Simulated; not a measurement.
# Ba4Ag4Se4Ge2, a composed functional: a self-consistent calculation at fixed positions

Program: an electronic-structure code (development build), plane waves with its own PAW datasets. The cell is a known structure type with other elements put in, at an estimated volume. It was generated, and needn't be a real material.

## Input

Lengths are in Å, energies in eV and positions fractional. Keys for the starting density, mixing and convergence are left out.

```yaml
crystal:
  lattice:
    - [6.941711, 0.0, 0.0]
    - [0.0, 6.818165, 0.0]
    - [-2.783786, 0.0, 8.352306]
  atoms:
    - { symbol: Ba, position: [0.24439, 0.25, 0.06045] }
    - { symbol: Ba, position: [0.75561, 0.75, 0.93955] }
    - { symbol: Ag, position: [0.62101, 0.25, 0.41838] }
    - { symbol: Ag, position: [0.37899, 0.75, 0.58162] }
    - { symbol: Se, position: [0.00214, 0.49511, 0.23956] }
    - { symbol: Se, position: [0.99786, 0.99511, 0.76044] }
    - { symbol: Se, position: [0.99786, 0.50489, 0.76044] }
    - { symbol: Se, position: [0.00214, 0.00489, 0.23956] }
    - { symbol: Ge, position: [0.7862, 0.25, 0.70409] }
    - { symbol: Ge, position: [0.2138, 0.75, 0.29591] }
    - { symbol: Ba, position: [0.21461, 0.25, 0.55179] }
    - { symbol: Ba, position: [0.78539, 0.75, 0.44821] }
    - { symbol: Ag, position: [0.59793, 0.25, 0.88679] }
    - { symbol: Ag, position: [0.40207, 0.75, 0.11321] }
kpoints:
  mp_grid: { grid: [3, 3, 2], shift: [0.0, 0.5, 0.5] }
magnetization:
  spin_polarized: false
scf:
  occupations: { method: gaussian, width: 0.0626 }
  lower_state_search: "off"
hamiltonian:
  pseudopotentials: { kind: paw }
  xc: { exchange: r2scan, correlation: pbesol }
basis:
  ecutwfc: 500
```

## Result

- Free energy: -84909.3982 eV per cell, -6064.9570 eV per atom (its zero depends on the PAW datasets)
- Energy extrapolated to zero smearing: -84909.3916 eV per cell
- Valence electrons: 208
- k-points at the start of the run: 6
- Spin: not polarised

Electrons near each atom are the smooth valence density's integral over a sphere (radii in Å: Ba 1.40, Ag 1.40, Se 1.40, Ge 1.40). The spheres may overlap, only waves up to 11 Å⁻¹ are summed, and the values aren't ionic charges.

| Atom | Electrons |
|---|---|
| Ba 1 | 7.40 |
| Ba 2 | 7.40 |
| Ag 3 | 18.12 |
| Ag 4 | 18.12 |
| Se 5 | 15.30 |
| Se 6 | 15.30 |
| Se 7 | 15.30 |
| Se 8 | 15.30 |
| Ge 9 | 13.52 |
| Ge 10 | 13.52 |
| Ba 11 | 7.39 |
| Ba 12 | 7.39 |
| Ag 13 | 18.13 |
| Ag 14 | 18.13 |

Long-wave Fourier components of the smooth valence density, as its integral over the cell times exp(-iG·r), in electrons:

| h k l | d, Å | Re | Im |
|---|---|---|---|
| 0 0 1 | 8.352 | -7.84 | 0.00 |
| 1 0 0 | 6.586 | 14.8 | 0.00 |
| 1 0 -1 | 6.214 | 26.5 | 0.00 |
| 0 1 1 | 5.282 | 26.2 | 0.00 |
| 0 1 -1 | 5.282 | -26.2 | 0.00 |
| 1 1 0 | 4.737 | 39.2 | 0.00 |
| 1 -1 0 | 4.737 | -39.2 | 0.00 |
| 1 1 -1 | 4.593 | -10.0 | 0.00 |
| 1 -1 -1 | 4.593 | 10.0 | 0.00 |
| 1 0 1 | 4.523 | -23.8 | 0.00 |
| 0 0 2 | 4.176 | -33.8 | 0.00 |
| 1 0 -2 | 4.174 | -31.5 | 0.00 |
| 1 1 1 | 3.769 | -12.4 | 0.00 |
| 1 -1 1 | 3.769 | 12.4 | 0.00 |

This state isn't known to be the ground state.
